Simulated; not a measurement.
# Cu2S2Fe2Cl2, r2SCAN: a self-consistent calculation at fixed positions

Program: an electronic-structure code (development build), plane waves with its own PAW datasets. The cell is a known structure type with other elements put in, then strained and with its atoms displaced. It was generated, and needn't be a real material.

## Input

Lengths are in Å, energies in eV and positions fractional. Keys for the starting density, mixing and convergence are left out.

```yaml
crystal:
  lattice:
    - [4.359181, -0.035743, -0.015872]
    - [-0.035743, 4.337488, -0.108818]
    - [-0.035901, -0.246142, 9.967416]
  atoms:
    - { symbol: Cu, position: [0.760317, 0.24473, 0.499741] }
    - { symbol: Cu, position: [0.259579, 0.747513, 0.497665] }
    - { symbol: S, position: [0.245927, 0.253037, 0.347243] }
    - { symbol: S, position: [0.758436, 0.745812, 0.65463] }
    - { symbol: Fe, position: [0.235652, 0.76459, 0.000524] }
    - { symbol: Fe, position: [0.756407, 0.236601, 0.997859] }
    - { symbol: Cl, position: [0.245286, 0.236655, 0.926477] }
    - { symbol: Cl, position: [0.768064, 0.766217, 0.079541] }
kpoints:
  mp_grid: { grid: [4, 4, 2], shift: [0.5, 0.0, 0.5] }
magnetization:
  spin_polarized: false
scf:
  occupations: { method: fermi_dirac, width: 0.0844 }
  lower_state_search: "off"
hamiltonian:
  pseudopotentials: { kind: paw }
  xc: r2scan
basis:
  ecutwfc: 500
```

## Result

- Free energy: -26207.7832 eV per cell, -3275.9729 eV per atom (its zero depends on the PAW datasets)
- Energy extrapolated to zero smearing: -26207.6019 eV per cell
- Valence electrons: 96
- k-points at the start of the run: 16
- Spin: not polarised

Electrons near each atom are the smooth valence density's integral over a sphere (radii in Å: Cu 1.40, S 1.32, Fe 1.40, Cl 1.28). The spheres may overlap, only waves up to 11 Å⁻¹ are summed, and the values aren't ionic charges.

| Atom | Electrons |
|---|---|
| Cu 1 | 18.03 |
| Cu 2 | 18.03 |
| S 3 | 5.07 |
| S 4 | 5.05 |
| Fe 5 | 15.67 |
| Fe 6 | 15.63 |
| Cl 7 | 6.42 |
| Cl 8 | 6.40 |

Long-wave Fourier components of the smooth valence density, as its integral over the cell times exp(-iG·r), in electrons:

| h k l | d, Å | Re | Im |
|---|---|---|---|
| 0 0 1 | 9.958 | -0.95 | -0.33 |
| 0 0 2 | 4.979 | 64.5 | 0.62 |
| 1 0 0 | 4.359 | 2.89 | 0.00 |
| 0 1 0 | 4.333 | 3.39 | -0.02 |
| 0 1 -1 | 4.048 | 4.49 | -0.01 |
| 1 0 -1 | 4.005 | 4.44 | 0.06 |
| 1 0 1 | 3.981 | -0.28 | -0.12 |
| 0 1 1 | 3.903 | 1.42 | -0.13 |
| 0 1 -2 | 3.352 | -9.29 | -0.28 |
| 0 0 3 | 3.319 | 0.77 | -0.56 |
| 1 0 -2 | 3.292 | -10.0 | 0.09 |
| 1 0 2 | 3.267 | 13.7 | -0.64 |
| 0 1 2 | 3.191 | 14.2 | -0.34 |
| 1 -1 0 | 3.099 | -39.7 | 1.54 |

This state isn't known to be the ground state.
